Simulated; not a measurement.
# I2Pt6, PBE: a self-consistent calculation at fixed positions

Program: an electronic-structure code (development build), plane waves with its own PAW datasets. The cell is a known structure type with other elements put in, at an estimated volume. It was generated, and needn't be a real material.

## Input

Lengths are in Å, energies in eV and positions fractional. Keys for the starting density, mixing and convergence are left out.

```yaml
crystal:
  lattice:
    - [3.103113, 5.374744, 0.0]
    - [-3.103113, 5.374744, 0.0]
    - [0.0, 0.0, 4.977874]
  atoms:
    - { symbol: I, position: [0.3333, 0.3334, 0.25] }
    - { symbol: I, position: [0.6666, 0.6667, 0.75] }
    - { symbol: Pt, position: [0.83919, 0.83919, 0.25] }
    - { symbol: Pt, position: [0.16081, 0.67838, 0.75] }
    - { symbol: Pt, position: [0.32162, 0.83919, 0.25] }
    - { symbol: Pt, position: [0.16081, 0.16081, 0.75] }
    - { symbol: Pt, position: [0.83919, 0.32162, 0.25] }
    - { symbol: Pt, position: [0.67838, 0.16081, 0.75] }
kpoints:
  mp_grid: { grid: [4, 4, 4], shift: [0.0, 0.0, 0.5] }
magnetization:
  spin_polarized: false
scf:
  occupations: { method: fermi_dirac }
  lower_state_search: "off"
hamiltonian:
  pseudopotentials: { kind: paw }
  xc: pbe
basis:
  ecutwfc: 420
```

## Result

- Free energy: -90158.1595 eV per cell, -11269.7699 eV per atom (its zero depends on the PAW datasets)
- Energy extrapolated to zero smearing: -90157.9530 eV per cell
- Valence electrons: 142
- k-points at the start of the run: 14
- Spin: not polarised

Electrons near each atom are the smooth valence density's integral over a sphere (radii in Å: I 1.40, Pt 1.40). The spheres may overlap, only waves up to 11 Å⁻¹ are summed, and the values aren't ionic charges.

| Atom | Electrons |
|---|---|
| I 1 | 14.85 |
| I 2 | 14.85 |
| Pt 3 | 16.67 |
| Pt 4 | 16.67 |
| Pt 5 | 16.67 |
| Pt 6 | 16.67 |
| Pt 7 | 16.67 |
| Pt 8 | 16.67 |

Long-wave Fourier components of the smooth valence density, as its integral over the cell times exp(-iG·r), in electrons:

| h k l | d, Å | Re | Im |
|---|---|---|---|
| 0 1 0 | 5.375 | 5.15 | 0.00 |
| 1 0 0 | 5.375 | 5.15 | 0.00 |
| 1 1 0 | 5.375 | 5.16 | 0.00 |
| 0 1 1 | 3.652 | 0.08 | 0.01 |
| 0 1 -1 | 3.652 | -0.08 | -0.01 |
| 1 0 1 | 3.652 | 0.08 | -0.01 |
| 1 0 -1 | 3.652 | -0.08 | 0.01 |
| 1 1 1 | 3.652 | -0.08 | 0.00 |
| 1 1 -1 | 3.652 | 0.08 | 0.00 |
| 1 -1 0 | 3.103 | -1.53 | 0.01 |
| 1 2 0 | 3.103 | -1.53 | -0.01 |
| 2 1 0 | 3.103 | -1.53 | 0.01 |
| 0 2 0 | 2.687 | -37.9 | 0.01 |
| 2 0 0 | 2.687 | -37.9 | -0.01 |

This state isn't known to be the ground state.
